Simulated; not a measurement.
# HoS2Na, PBE: a self-consistent calculation at fixed positions

Program: an electronic-structure code (development build), plane waves with its own PAW datasets. The cell is disordered. It was generated, and needn't be a real material.

## Input

Lengths are in Å, energies in eV and positions fractional. Keys for the starting density, mixing and convergence are left out.

```yaml
crystal:
  lattice:
    - [4.506878, -0.287628, -0.030144]
    - [1.519363, 4.214059, 0.136574]
    - [0.009346, 0.324184, 4.862841]
  atoms:
    - { symbol: Ho, position: [0.054123, 0.012624, 0.281621] }
    - { symbol: S, position: [0.49175, 0.245753, 0.521712] }
    - { symbol: S, position: [0.951699, 0.464305, 0.678025] }
    - { symbol: Na, position: [0.451519, 0.478733, 0.985167] }
kpoints:
  mp_grid: { grid: [4, 4, 4], shift: [0.5, 0.0, 0.0] }
magnetization:
  spin_polarized: false
scf:
  occupations: { method: fermi_dirac }
  lower_state_search: "off"
hamiltonian:
  pseudopotentials: { kind: paw }
  xc: pbe
basis:
  ecutwfc: 420
```

## Result

- Free energy: -14609.7943 eV per cell, -3652.4486 eV per atom (its zero depends on the PAW datasets)
- Energy extrapolated to zero smearing: -14609.4247 eV per cell
- Valence electrons: 42
- k-points at the start of the run: 32
- Spin: not polarised

Electrons near each atom are the smooth valence density's integral over a sphere (radii in Å: Ho 1.40, S 1.32, Na 1.40). The spheres may overlap, only waves up to 11 Å⁻¹ are summed, and the values aren't ionic charges.

| Atom | Electrons |
|---|---|
| Ho 1 | 18.93 |
| S 2 | 5.34 |
| S 3 | 5.26 |
| Na 4 | 8.48 |

Long-wave Fourier components of the smooth valence density, as the integral over the cell of the density times exp(-iG·r), in electrons:

| h k l | d, Å | Re | Im |
|---|---|---|---|
| 0 0 1 | 4.849 | -2.21 | -11.4 |
| 1 0 0 | 4.335 | 8.15 | -6.69 |
| 0 1 0 | 4.283 | 5.04 | -7.37 |
| 1 1 0 | 3.591 | 17.0 | -1.42 |
| 0 1 1 | 3.382 | -8.67 | -15.0 |
| 1 0 -1 | 3.292 | -2.06 | 10.3 |
| 1 0 1 | 3.175 | -12.6 | -12.9 |
| 0 1 -1 | 3.062 | -8.17 | 18.8 |
| 1 1 1 | 2.963 | -0.12 | -11.7 |
| 1 1 -1 | 2.815 | 9.26 | 15.0 |
| 1 -1 0 | 2.693 | 16.5 | -4.48 |
| 1 -1 -1 | 2.445 | 7.20 | 15.3 |
| 0 0 2 | 2.425 | -4.34 | 4.11 |
| 1 -1 1 | 2.273 | 1.55 | -8.14 |

This state isn't known to be the ground state. Spin polarisation was switched off, and a magnetic state may lie much lower.
